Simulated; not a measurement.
# Sr15O16, r2SCAN: a self-consistent calculation at fixed positions

Program: an electronic-structure code (development build), plane waves with its own PAW datasets. The cell is a crystal's, with a point defect. It was generated, and needn't be a real material.

## Input

Lengths are in Å, energies in eV and positions fractional. Keys for the starting density, mixing and convergence are left out.

```yaml
crystal:
  lattice:
    - [-5.11348575, 5.11348575, 5.11348575]
    - [5.11348575, -5.11348575, 5.11348575]
    - [5.11348575, 5.11348575, -5.11348575]
  atoms:
    - { symbol: Sr, position: [0.0, 0.25, 0.75] }
    - { symbol: Sr, position: [0.0, 0.5, 0.5] }
    - { symbol: Sr, position: [0.0, 0.75, 0.25] }
    - { symbol: Sr, position: [0.25, 0.0, 0.75] }
    - { symbol: Sr, position: [0.25, 0.25, 0.5] }
    - { symbol: Sr, position: [0.25, 0.5, 0.25] }
    - { symbol: Sr, position: [0.25, 0.75, 0.0] }
    - { symbol: Sr, position: [0.5, 0.0, 0.5] }
    - { symbol: Sr, position: [0.5, 0.25, 0.25] }
    - { symbol: Sr, position: [0.5, 0.5, 0.0] }
    - { symbol: Sr, position: [0.5, 0.75, 0.75] }
    - { symbol: Sr, position: [0.75, 0.0, 0.25] }
    - { symbol: Sr, position: [0.75, 0.25, 0.0] }
    - { symbol: Sr, position: [0.75, 0.5, 0.75] }
    - { symbol: Sr, position: [0.75, 0.75, 0.5] }
    - { symbol: O, position: [0.5, 0.5, 0.5] }
    - { symbol: O, position: [0.5, 0.75, 0.25] }
    - { symbol: O, position: [0.5, 0.0, 0.0] }
    - { symbol: O, position: [0.5, 0.25, 0.75] }
    - { symbol: O, position: [0.75, 0.5, 0.25] }
    - { symbol: O, position: [0.75, 0.75, 0.0], spin: 0.3333 }
    - { symbol: O, position: [0.75, 0.0, 0.75], spin: 0.3333 }
    - { symbol: O, position: [0.75, 0.25, 0.5] }
    - { symbol: O, position: [0.0, 0.5, 0.0] }
    - { symbol: O, position: [0.0, 0.75, 0.75], spin: 0.3333 }
    - { symbol: O, position: [0.0, 0.0, 0.5] }
    - { symbol: O, position: [0.0, 0.25, 0.25], spin: 0.3333 }
    - { symbol: O, position: [0.25, 0.5, 0.75] }
    - { symbol: O, position: [0.25, 0.75, 0.5] }
    - { symbol: O, position: [0.25, 0.0, 0.25], spin: 0.3333 }
    - { symbol: O, position: [0.25, 0.25, 0.0], spin: 0.3333 }
kpoints:
  mp_grid: { grid: [3, 3, 3], shift: [0.0, 0.0, 0.0] }
magnetization:
  spin_polarized: true
scf:
  occupations: { method: fermi_dirac }
hamiltonian:
  pseudopotentials: { kind: paw }
  xc: r2scan
basis:
  ecutwfc: 500
```

## Result

- Free energy: -62468.7178 eV per cell, -2015.1199 eV per atom (its zero depends on the PAW datasets)
- Energy extrapolated to zero smearing: -62468.6099 eV per cell
- Valence electrons: 246
- k-points at the start of the run: 4
- Spin: collinear

Electrons near each atom are the smooth valence density's integral over a sphere (radii in Å: Sr 1.40, O 0.95). The spheres may overlap, only waves up to 11 Å⁻¹ are summed, and the values aren't ionic charges. The spin moments are the program's own, from other spheres that don't overlap.

| Atom | Electrons | Spin moment, μB |
|---|---|---|
| Sr 1 | 8.14 | 0.00 |
| Sr 2 | 8.15 | 0.01 |
| Sr 3 | 8.14 | 0.00 |
| Sr 4 | 8.14 | 0.00 |
| Sr 5 | 8.14 | 0.00 |
| Sr 6 | 8.14 | 0.00 |
| Sr 7 | 8.14 | 0.00 |
| Sr 8 | 8.15 | 0.01 |
| Sr 9 | 8.14 | 0.00 |
| Sr 10 | 8.15 | 0.01 |
| Sr 11 | 8.14 | 0.00 |
| Sr 12 | 8.14 | 0.00 |
| Sr 13 | 8.14 | 0.00 |
| Sr 14 | 8.14 | 0.00 |
| Sr 15 | 8.14 | 0.00 |
| O 16 | 5.67 | 0.00 |
| O 17 | 5.67 | 0.01 |
| O 18 | 5.67 | 0.00 |
| O 19 | 5.67 | 0.01 |
| O 20 | 5.67 | 0.01 |
| O 21 | 5.58 | 0.32 |
| O 22 | 5.58 | 0.32 |
| O 23 | 5.67 | 0.01 |
| O 24 | 5.67 | 0.00 |
| O 25 | 5.58 | 0.32 |
| O 26 | 5.67 | 0.00 |
| O 27 | 5.58 | 0.32 |
| O 28 | 5.67 | 0.01 |
| O 29 | 5.67 | 0.01 |
| O 30 | 5.58 | 0.32 |
| O 31 | 5.58 | 0.32 |

Long-wave Fourier components of the smooth valence density, as its integral over the cell times exp(-iG·r), in electrons:

| h k l | d, Å | Re | Im |
|---|---|---|---|
| 0 0 1 | 7.232 | -8.36 | 0.00 |
| 0 1 0 | 7.232 | -8.36 | 0.00 |
| 0 1 -1 | 7.232 | -8.36 | 0.00 |
| 1 0 0 | 7.232 | -8.36 | 0.00 |
| 1 0 -1 | 7.232 | -8.36 | 0.00 |
| 1 -1 0 | 7.232 | -8.36 | 0.00 |
| 1 1 -1 | 5.114 | -7.33 | 0.00 |
| 1 -1 1 | 5.114 | -7.33 | 0.00 |
| 1 -1 -1 | 5.114 | -7.33 | 0.00 |
| 0 1 1 | 4.175 | -6.21 | 0.00 |
| 0 1 -2 | 4.175 | -6.21 | 0.00 |
| 0 2 -1 | 4.175 | -6.21 | 0.00 |
| 1 0 1 | 4.175 | -6.21 | 0.00 |
| 1 0 -2 | 4.175 | -6.21 | 0.00 |

This state isn't known to be the ground state.
